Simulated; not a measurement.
# Ru2Nd4Ga6, RPBE: a self-consistent calculation at fixed positions

Program: an electronic-structure code (development build), plane waves with its own PAW datasets. The cell is a known structure type with other elements put in, then strained and with its atoms displaced. It was generated, and needn't be a real material.

## Input

Lengths are in Å, energies in eV and positions fractional. Keys for the starting density, mixing and convergence are left out.

```yaml
crystal:
  lattice:
    - [5.422725, -0.177746, -0.033371]
    - [-2.865295, 4.766359, -0.070583]
    - [-0.051075, -0.154229, 8.248322]
  atoms:
    - { symbol: Ru, position: [0.998331, 0.982201, 0.016313] }
    - { symbol: Ru, position: [0.010344, 0.969368, 0.498801] }
    - { symbol: Nd, position: [0.673459, 0.337556, 0.552412] }
    - { symbol: Nd, position: [0.334289, 0.654403, 0.0565] }
    - { symbol: Nd, position: [0.663587, 0.334328, 0.938403] }
    - { symbol: Nd, position: [0.347487, 0.665585, 0.448711] }
    - { symbol: Ga, position: [0.326967, 0.166111, 0.253834] }
    - { symbol: Ga, position: [0.177622, 0.331925, 0.756114] }
    - { symbol: Ga, position: [0.856462, 0.159226, 0.253559] }
    - { symbol: Ga, position: [0.687514, 0.824374, 0.740725] }
    - { symbol: Ga, position: [0.850727, 0.670788, 0.254588] }
    - { symbol: Ga, position: [0.163626, 0.833513, 0.753575] }
kpoints:
  mp_grid: { grid: [4, 4, 3], shift: [0.0, 0.5, 0.5] }
magnetization:
  spin_polarized: false
scf:
  occupations: { method: cold, width: 0.0761 }
  lower_state_search: "off"
hamiltonian:
  pseudopotentials: { kind: paw }
  xc: rpbe
basis:
  ecutwfc: 420
```

## Result

- Free energy: -63866.2803 eV per cell, -5322.1900 eV per atom (its zero depends on the PAW datasets)
- Energy extrapolated to zero smearing: -63866.2786 eV per cell
- Valence electrons: 166
- k-points at the start of the run: 24
- Spin: not polarised

Electrons near each atom are the smooth valence density's integral over a sphere (radii in Å: Ru 1.40, Nd 1.40, Ga 1.40). The spheres may overlap, only waves up to 11 Å⁻¹ are summed, and the values aren't ionic charges.

| Atom | Electrons |
|---|---|
| Ru 1 | 15.37 |
| Ru 2 | 15.43 |
| Nd 3 | 11.81 |
| Nd 4 | 11.79 |
| Nd 5 | 11.78 |
| Nd 6 | 11.81 |
| Ga 7 | 12.53 |
| Ga 8 | 12.36 |
| Ga 9 | 12.42 |
| Ga 10 | 12.44 |
| Ga 11 | 12.55 |
| Ga 12 | 12.41 |

Long-wave Fourier components of the smooth valence density, as its integral over the cell times exp(-iG·r), in electrons:

| h k l | d, Å | Re | Im |
|---|---|---|---|
| 0 0 1 | 8.243 | -1.36 | -1.21 |
| 1 -1 0 | 4.823 | 22.3 | -5.00 |
| 0 1 0 | 4.667 | 15.9 | 4.31 |
| 1 0 0 | 4.554 | 19.8 | -1.46 |
| 1 -1 1 | 4.176 | -4.90 | 0.82 |
| 1 -1 -1 | 4.150 | 5.24 | 2.54 |
| 0 1 -1 | 4.129 | 6.82 | 0.64 |
| 0 0 2 | 4.122 | -11.0 | -0.30 |
| 1 0 -1 | 4.039 | -5.10 | 1.89 |
| 0 1 1 | 3.997 | -8.05 | -4.30 |
| 1 0 1 | 3.936 | 6.31 | -4.14 |
| 0 1 -2 | 3.149 | -3.33 | 4.89 |
| 1 -1 2 | 3.144 | -0.90 | -3.92 |
| 1 -1 -2 | 3.123 | -4.55 | 0.17 |

This state isn't known to be the ground state.
